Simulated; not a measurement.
# S2B2Zr2, PBE: a self-consistent calculation at fixed positions

Program: an electronic-structure code (development build), plane waves with its own PAW datasets. The cell is a known structure type with other elements put in, then strained and with its atoms displaced. It was generated, and needn't be a real material.

## Input

Lengths are in Å, energies in eV and positions fractional. Keys for the starting density, mixing and convergence are left out.

```yaml
crystal:
  lattice:
    - [3.322151, -0.004012, 0.002308]
    - [-0.004012, 3.330772, 0.003403]
    - [0.005245, 0.007734, 7.570175]
  atoms:
    - { symbol: S, position: [0.977847, 0.503049, 0.61655] }
    - { symbol: S, position: [0.511293, 0.036209, 0.388893] }
    - { symbol: B, position: [0.985094, 0.981576, 0.986617] }
    - { symbol: B, position: [0.517913, 0.493576, 0.982331] }
    - { symbol: Zr, position: [0.056225, 0.502985, 0.274904] }
    - { symbol: Zr, position: [0.526237, 0.962293, 0.740439] }
kpoints:
  mp_grid: { grid: [5, 5, 3], shift: [0.0, 0.5, 0.0] }
magnetization:
  spin_polarized: false
scf:
  occupations: { method: fermi_dirac }
  lower_state_search: "off"
hamiltonian:
  pseudopotentials: { kind: paw }
  xc: pbe
basis:
  ecutwfc: 420
```

## Result

- Free energy: -10486.0965 eV per cell, -1747.6827 eV per atom (its zero depends on the PAW datasets)
- Energy extrapolated to zero smearing: -10486.0479 eV per cell
- Valence electrons: 42
- k-points at the start of the run: 38
- Spin: not polarised

Electrons near each atom are the smooth valence density's integral over a sphere (radii in Å: S 1.32, B 1.15, Zr 1.40). The spheres may overlap, only waves up to 11 Å⁻¹ are summed, and the values aren't ionic charges.

| Atom | Electrons |
|---|---|
| S 1 | 5.74 |
| S 2 | 5.76 |
| B 3 | 2.46 |
| B 4 | 2.47 |
| Zr 5 | 10.32 |
| Zr 6 | 10.46 |

Long-wave Fourier components of the smooth valence density, as its integral over the cell times exp(-iG·r), in electrons:

| h k l | d, Å | Re | Im |
|---|---|---|---|
| 0 0 1 | 7.570 | -4.88 | 0.79 |
| 0 0 2 | 3.785 | -10.1 | 2.09 |
| 0 1 0 | 3.331 | -0.23 | 1.18 |
| 1 0 0 | 3.322 | -0.38 | -0.21 |
| 0 1 1 | 3.051 | -1.18 | 8.70 |
| 0 1 -1 | 3.046 | 2.38 | -7.79 |
| 1 0 1 | 3.044 | -3.72 | -7.87 |
| 1 0 -1 | 3.041 | 2.79 | 8.15 |
| 0 0 3 | 2.523 | 6.67 | 0.00 |
| 0 1 2 | 2.503 | 0.61 | 0.32 |
| 1 0 2 | 2.499 | 1.02 | -0.70 |
| 0 1 -2 | 2.498 | -0.55 | -2.63 |
| 1 0 -2 | 2.495 | -0.39 | 2.68 |
| 1 -1 0 | 2.355 | -9.38 | 2.41 |

This state isn't known to be the ground state.
